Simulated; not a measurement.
# Os2Si2Dy, PBE: a self-consistent calculation at fixed positions

Program: an electronic-structure code (development build), plane waves with its own PAW datasets. The cell is a crystal's, with a point defect. It was generated, and needn't be a real material.

## Input

Lengths are in Å, energies in eV and positions fractional. Keys for the starting density, mixing and convergence are left out.

```yaml
crystal:
  lattice:
    - [-0.027915, 4.03996, -0.035015]
    - [3.969603, -0.027915, -0.032075]
    - [2.008773, 2.047427, -4.90536]
  atoms:
    - { symbol: Os, position: [0.706447, 0.249712, 0.503851] }
    - { symbol: Os, position: [0.264273, 0.757517, 0.520266] }
    - { symbol: Si, position: [0.365207, 0.393687, 0.251917] }
    - { symbol: Si, position: [0.596441, 0.592987, 0.79141] }
    - { symbol: Dy, position: [0.011277, 0.971667, 0.006912] }
kpoints:
  mp_grid: { grid: [5, 5, 4], shift: [0.0, 0.0, 0.5] }
magnetization:
  spin_polarized: false
scf:
  occupations: { method: fermi_dirac }
  lower_state_search: "off"
hamiltonian:
  pseudopotentials: { kind: paw }
  xc: pbe
basis:
  ecutwfc: 420
```

## Result

- Free energy: -34644.9171 eV per cell, -6928.9834 eV per atom (its zero depends on the PAW datasets)
- Energy extrapolated to zero smearing: -34644.5277 eV per cell
- Valence electrons: 60
- k-points at the start of the run: 50
- Spin: not polarised

Electrons near each atom are the smooth valence density's integral over a sphere (radii in Å: Os 1.40, Si 1.40, Dy 1.40). The spheres may overlap, only waves up to 11 Å⁻¹ are summed, and the values aren't ionic charges.

| Atom | Electrons |
|---|---|
| Os 1 | 15.27 |
| Os 2 | 15.26 |
| Si 3 | 4.41 |
| Si 4 | 4.23 |
| Dy 5 | 18.03 |

Long-wave Fourier components of the smooth valence density, as its integral over the cell times exp(-iG·r), in electrons:

| h k l | d, Å | Re | Im |
|---|---|---|---|
| 0 0 1 | 4.871 | -8.51 | 1.13 |
| 1 0 1 | 3.754 | 16.9 | -1.55 |
| 1 0 0 | 3.708 | 7.87 | -1.73 |
| 0 1 1 | 3.696 | 10.3 | 2.36 |
| 0 1 0 | 3.655 | 11.9 | 2.43 |
| 1 -1 0 | 2.851 | -3.22 | -4.84 |
| 1 1 1 | 2.811 | -2.56 | 0.93 |
| 1 0 2 | 2.553 | 7.45 | -1.60 |
| 0 1 2 | 2.533 | 13.6 | 0.50 |
| 1 0 -1 | 2.510 | 13.5 | 0.18 |
| 0 1 -1 | 2.494 | 11.6 | 2.51 |
| 1 -1 1 | 2.461 | 24.4 | -2.56 |
| 1 -1 -1 | 2.460 | 24.5 | 0.53 |
| 1 1 2 | 2.460 | 24.3 | -0.91 |

This state isn't known to be the ground state.
